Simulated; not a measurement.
# Y2Ge2Ti2, r2SCAN: a self-consistent calculation at fixed positions

Program: an electronic-structure code (development build), plane waves with its own PAW datasets. The cell is a crystal's, with a point defect. It was generated, and needn't be a real material.

## Input

Lengths are in Å, energies in eV and positions fractional. Keys for the starting density, mixing and convergence are left out.

```yaml
crystal:
  lattice:
    - [4.078599, 0.1191, 0.130191]
    - [1.885807, -5.162399, 0.132247]
    - [-0.18529, 0.074158, -5.824493]
  atoms:
    - { symbol: "Y", position: [0.317547, 0.329104, 0.781041] }
    - { symbol: "Y", position: [0.673589, 0.584712, 0.27376] }
    - { symbol: Ge, position: [0.613043, 0.793127, 0.737317] }
    - { symbol: Ti, position: [0.421285, 0.178589, 0.270807] }
    - { symbol: Ge, position: [0.004323, 0.967061, 0.004551] }
    - { symbol: Ti, position: [0.984745, 0.029117, 0.487156] }
kpoints:
  mp_grid: { grid: [5, 4, 3], shift: [0.0, 0.0, 0.0] }
magnetization:
  spin_polarized: false
scf:
  occupations: { method: fermi_dirac }
  lower_state_search: "off"
hamiltonian:
  pseudopotentials: { kind: paw }
  xc: r2scan
basis:
  ecutwfc: 500
```

## Result

- Free energy: -21334.5077 eV per cell, -3555.7513 eV per atom (its zero depends on the PAW datasets)
- Energy extrapolated to zero smearing: -21334.4008 eV per cell
- Valence electrons: 74
- k-points at the start of the run: 31
- Spin: not polarised

Electrons near each atom are the smooth valence density's integral over a sphere (radii in Å: Y 1.40, Ge 1.40, Ti 1.40). The spheres may overlap, only waves up to 11 Å⁻¹ are summed, and the values aren't ionic charges.

| Atom | Electrons |
|---|---|
| Y 1 | 9.01 |
| Y 2 | 8.95 |
| Ge 3 | 13.08 |
| Ti 4 | 11.11 |
| Ge 5 | 13.06 |
| Ti 6 | 11.00 |

Long-wave Fourier components of the smooth valence density, as the integral over the cell of the density times exp(-iG·r), in electrons:

| h k l | d, Å | Re | Im |
|---|---|---|---|
| 0 0 1 | 5.814 | 0.14 | 0.94 |
| 0 1 0 | 5.214 | 18.1 | 0.28 |
| 0 1 -1 | 3.938 | 11.0 | 1.65 |
| 1 0 0 | 3.868 | -2.27 | 3.44 |
| 0 1 1 | 3.828 | -7.38 | 3.16 |
| 1 1 0 | 3.715 | -1.07 | -1.15 |
| 1 0 -1 | 3.299 | 3.90 | -1.33 |
| 1 1 -1 | 3.233 | 3.15 | 10.3 |
| 1 0 1 | 3.147 | 3.72 | -4.36 |
| 1 1 1 | 3.036 | 3.58 | -2.14 |
| 0 0 2 | 2.907 | -9.15 | 4.36 |
| 1 -1 0 | 2.724 | 28.0 | -0.84 |
| 0 2 0 | 2.607 | 2.20 | 0.56 |
| 0 1 -2 | 2.570 | 11.1 | 0.10 |

This state isn't known to be the ground state.
